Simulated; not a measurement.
# Cr4Sn8, PBE: a self-consistent calculation at fixed positions

Program: an electronic-structure code (development build), plane waves with its own PAW datasets. The cell is a slab in vacuum. It was generated, and needn't be a real material.

## Input

Lengths are in Å, energies in eV and positions fractional. Keys for the starting density, mixing and convergence are left out.

```yaml
crystal:
  lattice:
    - [5.565374, 0.0, 0.0]
    - [-1.382725, -9.480312, 0.0]
    - [0.0, 0.0, 17.13039]
  atoms:
    - { symbol: Cr, position: [0.245871, 0.65286, 0.146117] }
    - { symbol: Cr, position: [0.444764, 0.124628, 0.214373] }
    - { symbol: Cr, position: [0.492585, 0.724965, 0.014463] }
    - { symbol: Cr, position: [0.933629, 0.105142, 0.220005] }
    - { symbol: Sn, position: [0.130815, 0.097536, 0.063951] }
    - { symbol: Sn, position: [0.040919, 0.782413, 0.04374] }
    - { symbol: Sn, position: [0.664348, 0.281999, 0.112854] }
    - { symbol: Sn, position: [0.758427, 0.548192, 0.144992] }
    - { symbol: Sn, position: [0.615216, 0.931949, 0.157957] }
    - { symbol: Sn, position: [0.057146, 0.844114, 0.237338] }
    - { symbol: Sn, position: [0.212904, 0.486695, 0.051058] }
    - { symbol: Sn, position: [0.19579, 0.380827, 0.216211] }
kpoints:
  mp_grid: { grid: [3, 2, 1], shift: [0.0, 0.0, 0.0] }
magnetization:
  spin_polarized: false
scf:
  occupations: { method: fermi_dirac }
  lower_state_search: "off"
hamiltonian:
  pseudopotentials: { kind: paw }
  xc: pbe
basis:
  ecutwfc: 420
```

## Result

- Free energy: -61691.5431 eV per cell, -5140.9619 eV per atom (its zero depends on the PAW datasets)
- Energy extrapolated to zero smearing: -61691.2583 eV per cell
- Valence electrons: 168
- k-points at the start of the run: 4
- Spin: not polarised

Electrons near each atom are the smooth valence density's integral over a sphere (radii in Å: Cr 1.40, Sn 1.40). The spheres may overlap, only waves up to 11 Å⁻¹ are summed, and the values aren't ionic charges.

| Atom | Electrons |
|---|---|
| Cr 1 | 13.61 |
| Cr 2 | 13.29 |
| Cr 3 | 13.00 |
| Cr 4 | 13.21 |
| Sn 5 | 12.10 |
| Sn 6 | 12.33 |
| Sn 7 | 12.36 |
| Sn 8 | 12.29 |
| Sn 9 | 12.39 |
| Sn 10 | 12.19 |
| Sn 11 | 12.46 |
| Sn 12 | 12.18 |

Long-wave Fourier components of the smooth valence density, as its integral over the cell times exp(-iG·r), in electrons:

| h k l | d, Å | Re | Im |
|---|---|---|---|
| 0 0 1 | 17.130 | 96.9 | -111 |
| 0 1 0 | 9.480 | 5.07 | 9.10 |
| 0 0 2 | 8.565 | -15.3 | -94.0 |
| 0 1 1 | 8.295 | -12.7 | 4.55 |
| 0 1 -1 | 8.295 | -1.48 | 25.1 |
| 0 1 2 | 6.356 | -17.9 | 26.7 |
| 0 1 -2 | 6.356 | -19.4 | 17.4 |
| 0 0 3 | 5.710 | -33.5 | -13.0 |
| 1 0 0 | 5.507 | 10.4 | -20.7 |
| 1 0 1 | 5.243 | -8.18 | -22.6 |
| 1 0 -1 | 5.243 | 10.2 | -3.48 |
| 1 -1 0 | 5.092 | -2.52 | 6.86 |
| 0 1 3 | 4.891 | 7.77 | 36.8 |
| 0 1 -3 | 4.891 | -14.1 | -3.92 |

This state isn't known to be the ground state.
